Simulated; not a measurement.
# Au2Ag2Te4, a composed functional: a self-consistent calculation at fixed positions

Program: an electronic-structure code (development build), plane waves with its own PAW datasets. The cell is strained, with displaced atoms. It was generated, and needn't be a real material.

## Input

Lengths are in Å, energies in eV and positions fractional. Keys for the starting density, mixing and convergence are left out.

```yaml
crystal:
  lattice:
    - [5.093561, -0.001345, 0.005172]
    - [-0.00116, 4.400012, 0.002585]
    - [0.012666, 0.004349, 7.410064]
  atoms:
    - { symbol: Au, position: [0.988772, 0.005592, 0.999844] }
    - { symbol: Au, position: [0.014192, 0.000708, 0.48079] }
    - { symbol: Ag, position: [0.516325, 0.504737, 0.0002] }
    - { symbol: Ag, position: [0.498872, 0.488436, 0.508885] }
    - { symbol: Te, position: [0.628099, 0.99833, 0.250555] }
    - { symbol: Te, position: [0.383056, 0.998804, 0.759448] }
    - { symbol: Te, position: [0.111733, 0.487671, 0.265761] }
    - { symbol: Te, position: [0.896153, 0.49346, 0.747842] }
kpoints:
  mp_grid: { grid: [2, 3, 2], shift: [0, 0, 0] }
magnetization:
  spin_polarized: false
scf:
  occupations: { method: fermi_dirac }
hamiltonian:
  pseudopotentials: { kind: paw }
  xc:
    exchange: pbe
    correlation: pbe
    exx: { coeff: 0.336, omega: 0.181 }
basis:
  ecutwfc: 420
```

## Result

The hybrid ran on the mesh above. Its free energy and density were then corrected to a 4×4×3 mesh, by adding the change that a PBE run showed between the two meshes.

- Free energy: -69437.1994 eV per cell, -8679.6499 eV per atom (its zero depends on the PAW datasets)
- Valence electrons: 140
- k-points at the start of the run: 8
- Spin: not polarised

Electrons near each atom are the smooth valence density's integral over a sphere (radii in Å: Au 1.40, Ag 1.40, Te 1.40). The spheres may overlap, only waves up to 11 Å⁻¹ are summed, and the values aren't ionic charges.

| Atom | Electrons |
|---|---|
| Au 1 | 17.98 |
| Au 2 | 18.00 |
| Ag 3 | 18.16 |
| Ag 4 | 18.19 |
| Te 5 | 14.22 |
| Te 6 | 14.16 |
| Te 7 | 14.18 |
| Te 8 | 14.15 |

Long-wave Fourier components of the smooth valence density, as its integral over the cell times exp(-iG·r), in electrons:

| h k l | d, Å | Re | Im |
|---|---|---|---|
| 0 0 1 | 7.410 | -0.65 | -1.07 |
| 1 0 0 | 5.093 | 0.78 | 1.42 |
| 0 1 0 | 4.400 | -1.00 | -2.47 |
| 1 0 1 | 4.203 | 0.17 | 1.44 |
| 1 0 -1 | 4.192 | -2.77 | 6.88 |
| 0 1 1 | 3.785 | 1.60 | -1.38 |
| 0 1 -1 | 3.781 | 2.23 | 3.70 |
| 0 0 2 | 3.705 | 12.1 | 4.90 |
| 1 -1 0 | 3.331 | 22.3 | 0.35 |
| 1 1 0 | 3.329 | 21.7 | -1.62 |
| 1 1 1 | 3.039 | 25.1 | -2.74 |
| 1 -1 1 | 3.039 | 25.6 | -1.18 |
| 1 -1 -1 | 3.037 | -24.7 | 3.51 |
| 1 1 -1 | 3.034 | -23.9 | -1.37 |

This state isn't known to be the ground state.
